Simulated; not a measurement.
# F12Cu2Sn2, a composed functional +U: a self-consistent calculation at fixed positions

Program: an electronic-structure code (development build), plane waves with its own PAW datasets. The cell is a slab in vacuum. It was generated, and needn't be a real material.

## Input

Lengths are in Å, energies in eV and positions fractional. Keys for the starting density, mixing and convergence are left out.

```yaml
crystal:
  lattice:
    - [5.014559, 0.0, 0.0]
    - [2.391635, 4.287633, 0.0]
    - [0.0, 0.0, 24.79290452]
  atoms:
    - { symbol: F, position: [0.353171, 0.804359, 0.34306157] }
    - { symbol: F, position: [0.070959, 0.434182, 0.52012404] }
    - { symbol: F, position: [0.981425, 0.394992, 0.34350173] }
    - { symbol: F, position: [0.666053, 0.056158, 0.52563555] }
    - { symbol: F, position: [0.757091, 0.970431, 0.34284003] }
    - { symbol: F, position: [0.450541, 0.623026, 0.52330565] }
    - { symbol: F, position: [0.377701, 0.983252, 0.4337239] }
    - { symbol: F, position: [0.040877, 0.636256, 0.61278322] }
    - { symbol: F, position: [0.785168, 0.366092, 0.43598999] }
    - { symbol: F, position: [0.483467, 0.001056, 0.61479694] }
    - { symbol: F, position: [0.00541, 0.748693, 0.43094651] }
    - { symbol: F, position: [0.698575, 0.419828, 0.61229611] }
    - { symbol: Cu, position: [0.401443, 0.37047, 0.38493529] }
    - { symbol: Cu, position: [0.086795, 0.031576, 0.56964184] }
    - { symbol: Sn, position: [0.736192, 0.669796, 0.48172903] }
    - { symbol: Sn, position: [0.403892, 0.361741, 0.65715998] }
kpoints:
  mp_grid: { grid: [4, 4, 1], shift: [0.0, 0.5, 0.0] }
magnetization:
  spin_polarized: false
scf:
  occupations: { method: cold, width: 0.0922 }
  lower_state_search: "off"
hamiltonian:
  pseudopotentials: { kind: paw }
  xc: { exchange: pbe, correlation: pbe }
  hubbard:
    projectors: all-electron-ortho-atomic
    sites: [{ species: Cu, l: d, u_eff: 4.57 }]
efield:
  axis: 3
  dipole_correction: true
  amplitude: -0.242
basis:
  ecutwfc: 420
```

## Result

- Free energy: -34983.9126 eV per cell, -2186.4945 eV per atom (its zero depends on the PAW datasets)
- Energy extrapolated to zero smearing: -34983.9204 eV per cell
- Valence electrons: 150
- k-points at the start of the run: 8
- Spin: not polarised

Electrons near each atom are the smooth valence density's integral over a sphere (radii in Å: F 0.96, Cu 1.40, Sn 1.40). The spheres may overlap, only waves up to 11 Å⁻¹ are summed, and the values aren't ionic charges.

| Atom | Electrons |
|---|---|
| F 1 | 6.36 |
| F 2 | 6.82 |
| F 3 | 6.37 |
| F 4 | 6.66 |
| F 5 | 6.38 |
| F 6 | 6.76 |
| F 7 | 6.62 |
| F 8 | 6.69 |
| F 9 | 6.80 |
| F 10 | 6.71 |
| F 11 | 6.66 |
| F 12 | 6.70 |
| Cu 13 | 17.78 |
| Cu 14 | 17.93 |
| Sn 15 | 13.63 |
| Sn 16 | 12.55 |

Eigenvalues of the Hubbard occupation matrices (for one spin):

- Cu 13 3d: 0.79 0.93 0.99 0.99 0.99
- Cu 14 3d: 0.83 0.98 1.00 1.00 1.00

Long-wave Fourier components of the smooth valence density, as its integral over the cell times exp(-iG·r), in electrons:

| h k l | d, Å | Re | Im |
|---|---|---|---|
| 0 0 1 | 24.793 | -120 | -3.80 |
| 0 0 2 | 12.396 | 50.7 | 2.82 |
| 0 0 3 | 8.264 | 12.1 | 3.43 |
| 0 0 4 | 6.198 | -35.7 | -10.2 |
| 0 0 5 | 4.959 | 21.7 | 11.6 |
| 1 0 0 | 4.379 | -8.41 | -5.59 |
| 1 0 1 | 4.313 | 6.34 | 3.69 |
| 1 0 -1 | 4.313 | 0.46 | -0.16 |
| 0 1 0 | 4.288 | -9.06 | -7.17 |
| 1 1 0 | 4.278 | -1.40 | 6.92 |
| 0 1 1 | 4.225 | 9.32 | 5.55 |
| 0 1 -1 | 4.225 | 1.89 | -0.40 |
| 1 1 1 | 4.215 | 2.32 | 3.12 |
| 1 1 -1 | 4.215 | 0.57 | -4.87 |

This state isn't known to be the ground state.
